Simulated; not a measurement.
# W2Sb2Sr, a composed functional: a self-consistent calculation at fixed positions

Program: an electronic-structure code (development build), plane waves with its own PAW datasets. The cell is a known structure type with other elements put in, at an estimated volume. It was generated, and needn't be a real material.

## Input

Lengths are in Å, energies in eV and positions fractional. Keys for the starting density, mixing and convergence are left out.

```yaml
crystal:
  lattice:
    - [4.75481124, 0.0, 0.0]
    - [-2.37740511, 4.11778752, 0.0]
    - [0.0, 0.0, 7.92131325]
  atoms:
    - { symbol: W, position: [0.3333, 0.6667, 0.6286] }
    - { symbol: W, position: [0.6667, 0.3333, 0.3714] }
    - { symbol: Sb, position: [0.3333, 0.6667, 0.2571] }
    - { symbol: Sb, position: [0.6667, 0.3333, 0.7429] }
    - { symbol: Sr, position: [0.0, 0.0, 0.0] }
kpoints:
  mp_grid: { grid: [5, 5, 3], shift: [0.0, 0.0, 0.5] }
magnetization:
  spin_polarized: false
scf:
  occupations: { method: cold, width: 0.0663 }
  lower_state_search: "off"
hamiltonian:
  pseudopotentials: { kind: paw }
  xc: { exchange: { slater: 0.67, rpw86: 0.33 }, correlation: pbe }
basis:
  ecutwfc: 420
```

## Result

- Free energy: -36542.5235 eV per cell, -7308.5047 eV per atom (its zero depends on the PAW datasets)
- Energy extrapolated to zero smearing: -36542.5234 eV per cell
- Valence electrons: 68
- k-points at the start of the run: 24
- Spin: not polarised

Electrons near each atom are the smooth valence density's integral over a sphere (radii in Å: W 1.40, Sb 1.40, Sr 1.40). The spheres may overlap, only waves up to 11 Å⁻¹ are summed, and the values aren't ionic charges.

| Atom | Electrons |
|---|---|
| W 1 | 11.96 |
| W 2 | 11.96 |
| Sb 3 | 13.17 |
| Sb 4 | 13.17 |
| Sr 5 | 7.99 |

Long-wave Fourier components of the smooth valence density, as its integral over the cell times exp(-iG·r), in electrons:

| h k l | d, Å | Re | Im |
|---|---|---|---|
| 0 0 1 | 7.921 | -10.0 | 0.00 |
| 0 1 0 | 4.118 | -14.4 | 0.00 |
| 1 0 0 | 4.118 | -14.4 | 0.00 |
| 1 -1 0 | 4.118 | -14.5 | 0.00 |
| 0 0 2 | 3.961 | -16.2 | 0.00 |
| 0 1 1 | 3.654 | 18.8 | 0.00 |
| 0 1 -1 | 3.654 | 5.39 | 0.00 |
| 1 0 1 | 3.654 | 5.39 | 0.00 |
| 1 0 -1 | 3.654 | 18.8 | 0.00 |
| 1 -1 1 | 3.654 | 18.8 | 0.00 |
| 1 -1 -1 | 3.654 | 5.40 | 0.00 |
| 0 1 2 | 2.854 | 23.4 | 0.00 |
| 0 1 -2 | 2.854 | 2.73 | 0.00 |
| 1 0 2 | 2.854 | 2.73 | 0.00 |

This state isn't known to be the ground state.
